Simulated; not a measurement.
# Mn2Se2, PBEsol: a self-consistent calculation at fixed positions

Program: an electronic-structure code (development build), plane waves with its own PAW datasets. The cell is a known structure type with other elements put in, at an estimated volume, with no exact symmetry. It was generated, and needn't be a real material.

## Input

Lengths are in Å, energies in eV and positions fractional. Keys for the starting density, mixing and convergence are left out.

```yaml
crystal:
  lattice:
    - [-0.025168, 2.678265, 2.695961]
    - [5.396486, -0.028814, 5.3704]
    - [2.728733, 2.697994, -0.044897]
  atoms:
    - { symbol: Mn, position: [0.942835, 0.0023525, 0.098115], spin: 3.81, spin_axis: [-0.46707, -0.78641, -0.40422] }
    - { symbol: Se, position: [0.48617, 0.235417, 0.458986] }
    - { symbol: Mn, position: [0.942835, 0.5023525, 0.098115], spin: 3.81, spin_axis: [-0.42374, 0.90513, -0.03437] }
    - { symbol: Se, position: [0.48617, 0.735417, 0.458986] }
kpoints:
  mp_grid: { grid: [6, 3, 6], shift: [0.0, 0.0, 0.5] }
magnetization:
  noncollinear: true
  spin_orbit: false
scf:
  occupations: { method: fermi_dirac, width: 0.0747 }
hamiltonian:
  pseudopotentials: { kind: paw }
  xc: pbesol
basis:
  ecutwfc: 420
```

## Result

The moments were held by a constraint that the input above leaves out: spin_locking {"lock_directions": true}.

- Free energy: -18586.2880 eV per cell, -4646.5720 eV per atom (its zero depends on the PAW datasets)
- Energy extrapolated to zero smearing: -18586.2866 eV per cell
- Valence electrons: 62
- k-points at the start of the run: 54
- Spin: spinor wavefunctions
- Total spin moment of the cell: about (-4.1, 0.6, -2.0) μB

Electrons near each atom are the smooth valence density's integral over a sphere (radii in Å: Mn 1.40, Se 1.40). The spheres may overlap, only waves up to 11 Å⁻¹ are summed, and the values aren't ionic charges. The spin moments are the program's own, under a smooth weight round each atom that overlaps its neighbours', so an atom can show some of a neighbour's spin and they needn't add up to the total.

| Atom | Electrons | Spin moment (x, y, z), μB |
|---|---|---|
| Mn 1 | 14.16 | -1.79, -2.97, -1.54 |
| Se 2 | 15.24 | -0.09, -0.02, -0.05 |
| Mn 3 | 14.16 | -1.62, 3.42, -0.14 |
| Se 4 | 15.24 | -0.09, 0.05, -0.04 |

Long-wave Fourier components of the smooth valence density, as its integral over the cell times exp(-iG·r), in electrons:

| h k l | d, Å | Re | Im |
|---|---|---|---|
| 0 0 1 | 3.167 | -4.48 | -18.2 |
| 1 0 0 | 3.137 | -2.57 | 5.54 |
| 0 2 0 | 3.121 | -0.90 | -4.73 |
| 1 2 1 | 3.098 | 0.96 | -17.3 |
| 0 2 1 | 2.726 | 33.8 | -3.08 |
| 1 2 0 | 2.712 | 37.9 | 11.7 |
| 1 0 1 | 2.695 | 37.7 | 1.86 |
| 1 0 -1 | 1.943 | 23.0 | 9.62 |
| 0 2 -1 | 1.924 | 27.0 | 6.98 |
| 1 2 2 | 1.918 | 19.4 | -0.92 |
| 1 -2 0 | 1.915 | 28.1 | 4.05 |
| 1 4 1 | 1.903 | 24.8 | 5.12 |
| 2 2 1 | 1.900 | 26.4 | 9.52 |
| 0 2 2 | 1.653 | -5.91 | -19.7 |
